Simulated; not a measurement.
# Ag2Ge2Ca, r2SCAN: a self-consistent calculation at fixed positions

Program: an electronic-structure code (development build), plane waves with its own PAW datasets. The cell is strained, with displaced atoms. It was generated, and needn't be a real material.

## Input

Lengths are in Å, energies in eV and positions fractional. Keys for the starting density, mixing and convergence are left out.

```yaml
crystal:
  lattice:
    - [0.015334, 4.307649, 0.008475]
    - [4.294616, 0.015334, 0.012998]
    - [2.13857, 2.150795, -5.395149]
  atoms:
    - { symbol: Ag, position: [0.757709, 0.222217, 0.471549] }
    - { symbol: Ag, position: [0.271299, 0.683399, 0.527413] }
    - { symbol: Ge, position: [0.366421, 0.418044, 0.246565] }
    - { symbol: Ge, position: [0.655964, 0.608789, 0.746935] }
    - { symbol: Ca, position: [0.011762, 0.000469, 0.991474] }
kpoints:
  mp_grid: { grid: [5, 5, 4], shift: [0.5, 0.5, 0.5] }
magnetization:
  spin_polarized: false
scf:
  occupations: { method: fermi_dirac }
  lower_state_search: "off"
hamiltonian:
  pseudopotentials: { kind: paw }
  xc: r2scan
basis:
  ecutwfc: 500
```

## Result

- Free energy: -25636.1504 eV per cell, -5127.2301 eV per atom (its zero depends on the PAW datasets)
- Energy extrapolated to zero smearing: -25636.1264 eV per cell
- Valence electrons: 76
- k-points at the start of the run: 50
- Spin: not polarised

Electrons near each atom are the smooth valence density's integral over a sphere (radii in Å: Ag 1.40, Ge 1.40, Ca 1.40). The spheres may overlap, only waves up to 11 Å⁻¹ are summed, and the values aren't ionic charges.

| Atom | Electrons |
|---|---|
| Ag 1 | 18.33 |
| Ag 2 | 18.39 |
| Ge 3 | 13.19 |
| Ge 4 | 13.14 |
| Ca 5 | 8.37 |

Long-wave Fourier components of the smooth valence density, as its integral over the cell times exp(-iG·r), in electrons:

| h k l | d, Å | Re | Im |
|---|---|---|---|
| 0 0 1 | 5.406 | -24.6 | 0.32 |
| 1 0 0 | 4.007 | -8.12 | 0.59 |
| 0 1 0 | 3.999 | -15.0 | 0.44 |
| 1 0 1 | 3.996 | -4.34 | 0.17 |
| 0 1 1 | 3.983 | -7.29 | 0.66 |
| 1 1 1 | 3.052 | 0.02 | -8.05 |
| 1 -1 0 | 3.030 | 0.84 | 9.38 |
| 1 0 -1 | 2.769 | 16.5 | -1.68 |
| 0 1 -1 | 2.769 | 22.1 | 0.65 |
| 1 0 2 | 2.759 | 7.36 | 0.61 |
| 0 1 2 | 2.752 | 25.4 | 1.48 |
| 0 0 2 | 2.703 | 8.59 | -0.05 |
| 1 1 0 | 2.666 | 28.5 | 4.13 |
| 1 1 2 | 2.650 | 25.4 | 4.93 |

This state isn't known to be the ground state.
